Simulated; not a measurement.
# TbAs, r2SCAN: a self-consistent calculation at fixed positions

Program: an electronic-structure code (development build), plane waves with its own PAW datasets. The cell is a known structure type with other elements put in, at an estimated volume. It was generated, and needn't be a real material.

## Input

Lengths are in Å, energies in eV and positions fractional. Keys for the starting density, mixing and convergence are left out.

```yaml
crystal:
  lattice:
    - [0.0, 3.015929, 3.015929]
    - [3.015929, 0.0, 3.015929]
    - [3.015929, 3.015929, 0.0]
  atoms:
    - { symbol: Tb, position: [0.5, 0.5, 0.5] }
    - { symbol: As, position: [0.0, 0.0, 0.0] }
kpoints:
  mp_grid: { grid: [5, 5, 5], shift: [0.0, 0.0, 0.0] }
magnetization:
  spin_polarized: false
scf:
  occupations: { method: fermi_dirac }
  lower_state_search: standard
hamiltonian:
  pseudopotentials: { kind: paw }
  xc: r2scan
basis:
  ecutwfc: 500
```

## Result

- Free energy: -14819.1552 eV per cell, -7409.5776 eV per atom (its zero depends on the PAW datasets)
- Energy extrapolated to zero smearing: -14819.1221 eV per cell
- Valence electrons: 34
- k-points at the start of the run: 63 (the crystal's symmetry wasn't imposed)
- Spin: not polarised

Electrons near each atom are the smooth valence density's integral over a sphere (radii in Å: Tb 1.40, As 1.40). The spheres may overlap, only waves up to 11 Å⁻¹ are summed, and the values aren't ionic charges.

| Atom | Electrons |
|---|---|
| Tb 1 | 16.65 |
| As 2 | 14.18 |

Long-wave Fourier components of the smooth valence density, as its integral over the cell times exp(-iG·r), in electrons:

| h k l | d, Å | Re | Im |
|---|---|---|---|
| 0 0 1 | 3.482 | -1.67 | 0.00 |
| 0 1 0 | 3.482 | -1.66 | 0.00 |
| 1 0 0 | 3.482 | -1.67 | 0.00 |
| 1 1 1 | 3.482 | -1.67 | 0.00 |
| 0 1 1 | 3.016 | 21.7 | 0.00 |
| 1 0 1 | 3.016 | 21.7 | 0.00 |
| 1 1 0 | 3.016 | 21.7 | 0.00 |
| 0 1 -1 | 2.133 | 15.9 | 0.00 |
| 1 0 -1 | 2.133 | 15.9 | 0.00 |
| 1 1 2 | 2.133 | 15.9 | 0.00 |
| 1 2 1 | 2.133 | 15.9 | 0.00 |
| 1 -1 0 | 2.133 | 15.9 | 0.00 |
| 2 1 1 | 2.133 | 15.9 | 0.00 |
| 0 1 2 | 1.819 | -0.35 | 0.00 |

This state isn't known to be the ground state.
